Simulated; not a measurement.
# Cs2InAgCl6, PBE0: a self-consistent calculation at fixed positions

Program: an electronic-structure code (development build), plane waves with its own PAW datasets. The cell matches entry 1546186 of the Crystallography Open Database, at 1.035 times its volume per atom.

## Input

Lengths are in Å, energies in eV and positions fractional. Keys for the starting density, mixing and convergence are left out.

```yaml
crystal:
  lattice:
    - [0.0, 5.295491, 5.295491]
    - [5.295491, 0.0, 5.295491]
    - [5.295491, 5.295491, 0.0]
  atoms:
    - { symbol: Cs, position: [0.25, 0.25, 0.25] }
    - { symbol: Cs, position: [0.75, 0.75, 0.75] }
    - { symbol: In, position: [0.0, 0.0, 0.0] }
    - { symbol: Ag, position: [0.5, 0.5, 0.5] }
    - { symbol: Cl, position: [0.76021, 0.23979, 0.23979] }
    - { symbol: Cl, position: [0.23979, 0.76021, 0.23979] }
    - { symbol: Cl, position: [0.23979, 0.76021, 0.76021] }
    - { symbol: Cl, position: [0.76021, 0.23979, 0.76021] }
    - { symbol: Cl, position: [0.23979, 0.23979, 0.76021] }
    - { symbol: Cl, position: [0.76021, 0.76021, 0.23979] }
kpoints:
  mp_grid: { grid: [2, 2, 2], shift: [0, 0, 0] }
magnetization:
  spin_polarized: false
scf:
  occupations: { method: fermi_dirac }
hamiltonian:
  pseudopotentials: { kind: paw }
  xc: pbe0
basis:
  ecutwfc: 420
```

## Result

The hybrid ran on the mesh above. Its free energy and density were then corrected to a 3×3×3 mesh, by adding the change that a PBE run showed between the two meshes.

- Free energy: -31040.6406 eV per cell, -3104.0641 eV per atom (its zero depends on the PAW datasets)
- Valence electrons: 92
- k-points at the start of the run: 3
- Spin: not polarised

Electrons near each atom are the smooth valence density's integral over a sphere (radii in Å: Cs 1.40, In 1.40, Ag 1.40, Cl 1.28). The spheres may overlap, only waves up to 11 Å⁻¹ are summed, and the values aren't ionic charges.

| Atom | Electrons |
|---|---|
| Cs 1 | 6.68 |
| Cs 2 | 6.68 |
| In 3 | 11.30 |
| Ag 4 | 17.83 |
| Cl 5 | 6.24 |
| Cl 6 | 6.24 |
| Cl 7 | 6.24 |
| Cl 8 | 6.24 |
| Cl 9 | 6.24 |
| Cl 10 | 6.24 |

Long-wave Fourier components of the smooth valence density, as its integral over the cell times exp(-iG·r), in electrons:

| h k l | d, Å | Re | Im |
|---|---|---|---|
| 0 0 1 | 6.115 | -3.71 | 0.00 |
| 0 1 0 | 6.115 | -3.71 | 0.00 |
| 1 0 0 | 6.115 | -3.71 | 0.00 |
| 1 1 1 | 6.115 | -3.71 | 0.00 |
| 0 1 1 | 5.295 | 26.1 | 0.00 |
| 1 0 1 | 5.295 | 26.1 | 0.00 |
| 1 1 0 | 5.295 | 26.1 | 0.00 |
| 0 1 -1 | 3.744 | 22.7 | 0.00 |
| 1 0 -1 | 3.744 | 22.7 | 0.00 |
| 1 1 2 | 3.744 | 22.7 | 0.00 |
| 1 -1 0 | 3.744 | 22.7 | 0.00 |
| 1 2 1 | 3.744 | 22.7 | 0.00 |
| 2 1 1 | 3.744 | 22.7 | 0.00 |
| 0 1 2 | 3.193 | -5.88 | 0.00 |

This state isn't known to be the ground state.
